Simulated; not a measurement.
# ThC, Hartree-Fock: a self-consistent calculation at fixed positions

Program: an electronic-structure code (development build), plane waves with its own PAW datasets. The cell matches entry 2106136 of the Crystallography Open Database, at 0.985 times its volume per atom.

## Input

Lengths are in Å, energies in eV and positions fractional. Keys for the starting density, mixing and convergence are left out.

```yaml
crystal:
  lattice:
    - [0.0, 2.888711, 2.888711]
    - [2.888711, 0.0, 2.888711]
    - [2.888711, 2.888711, 0.0]
  atoms:
    - { symbol: Th, position: [0.0, 0.0, 0.0] }
    - { symbol: C, position: [0.5, 0.5, 0.5] }
kpoints:
  mp_grid: { grid: [3, 3, 3], shift: [0, 0, 0] }
magnetization:
  spin_polarized: false
scf:
  occupations: { method: gaussian, width: 0.0617 }
hamiltonian:
  pseudopotentials: { kind: paw }
  xc: hf
basis:
  ecutwfc: 420
```

## Result

The hybrid ran on the mesh above. Its free energy and density were then corrected to a 5×5×5 mesh, by adding the change that a PBE run showed between the two meshes.

- Free energy: -13323.0712 eV per cell, -6661.5356 eV per atom (its zero depends on the PAW datasets)
- Valence electrons: 16
- k-points at the start of the run: 4
- Spin: not polarised

Electrons near each atom are the smooth valence density's integral over a sphere (radii in Å: Th 1.40, C 1.06). The spheres may overlap, only waves up to 11 Å⁻¹ are summed, and the values aren't ionic charges.

| Atom | Electrons |
|---|---|
| Th 1 | 8.12 |
| C 2 | 3.55 |

Long-wave Fourier components of the smooth valence density, as its integral over the cell times exp(-iG·r), in electrons:

| h k l | d, Å | Re | Im |
|---|---|---|---|
| 0 0 1 | 3.336 | 1.60 | 0.00 |
| 0 1 0 | 3.336 | 1.60 | 0.00 |
| 1 0 0 | 3.336 | 1.60 | 0.00 |
| 1 1 1 | 3.336 | 1.60 | 0.00 |
| 0 1 1 | 2.889 | 5.86 | 0.00 |
| 1 0 1 | 2.889 | 5.86 | 0.00 |
| 1 1 0 | 2.889 | 5.86 | 0.00 |
| 0 1 -1 | 2.043 | 2.20 | 0.00 |
| 1 0 -1 | 2.043 | 2.20 | 0.00 |
| 1 1 2 | 2.043 | 2.20 | 0.00 |
| 1 2 1 | 2.043 | 2.20 | 0.00 |
| 1 -1 0 | 2.043 | 2.20 | 0.00 |
| 2 1 1 | 2.043 | 2.20 | 0.00 |
| 0 1 2 | 1.742 | -0.17 | 0.00 |

This state isn't known to be the ground state.
